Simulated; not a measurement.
# SbRh, PBE: a self-consistent calculation at fixed positions

Program: an electronic-structure code (development build), plane waves with its own PAW datasets. The cell is a known structure type with other elements put in, then strained and with its atoms displaced. It was generated, and needn't be a real material.

## Input

Lengths are in Å, energies in eV and positions fractional. Keys for the starting density, mixing and convergence are left out.

```yaml
crystal:
  lattice:
    - [3.192987, -0.027506, -0.025504]
    - [-0.027506, 3.284707, 0.019132]
    - [-0.025504, 0.019132, 3.278432]
  atoms:
    - { symbol: Sb, position: [0.471885, 0.476713, 0.398458] }
    - { symbol: Rh, position: [0.953432, 0.878348, 0.970238] }
kpoints:
  mp_grid: { grid: [6, 6, 6], shift: [0.0, 0.0, 0.0] }
magnetization:
  spin_polarized: false
scf:
  occupations: { method: fermi_dirac }
  lower_state_search: "off"
hamiltonian:
  pseudopotentials: { kind: paw }
  xc: pbe
basis:
  ecutwfc: 420
```

## Result

- Free energy: -12887.2246 eV per cell, -6443.6123 eV per atom (its zero depends on the PAW datasets)
- Energy extrapolated to zero smearing: -12887.1968 eV per cell
- Valence electrons: 32
- k-points at the start of the run: 112
- Spin: not polarised

Electrons near each atom are the smooth valence density's integral over a sphere (radii in Å: Sb 1.40, Rh 1.40). The spheres may overlap, only waves up to 11 Å⁻¹ are summed, and the values aren't ionic charges.

| Atom | Electrons |
|---|---|
| Sb 1 | 13.35 |
| Rh 2 | 16.48 |

Long-wave Fourier components of the smooth valence density, as its integral over the cell times exp(-iG·r), in electrons:

| h k l | d, Å | Re | Im |
|---|---|---|---|
| 0 1 0 | 3.284 | -1.10 | 6.64 |
| 0 0 1 | 3.278 | 3.72 | -3.55 |
| 1 0 0 | 3.192 | 1.67 | 1.64 |
| 0 1 1 | 2.333 | 9.75 | 11.7 |
| 1 -1 0 | 2.309 | 14.2 | -3.55 |
| 0 1 -1 | 2.307 | 12.9 | 1.29 |
| 1 0 -1 | 2.305 | 14.3 | -2.16 |
| 1 1 0 | 2.270 | 10.3 | 9.15 |
| 1 0 1 | 2.269 | 11.8 | 8.59 |
| 1 -1 -1 | 1.905 | 0.33 | -0.61 |
| 1 -1 1 | 1.871 | 1.48 | -5.00 |
| 1 1 -1 | 1.869 | -1.29 | 6.19 |
| 1 1 1 | 1.863 | -1.17 | 1.22 |
| 0 2 0 | 1.642 | 4.50 | 5.95 |

This state isn't known to be the ground state.
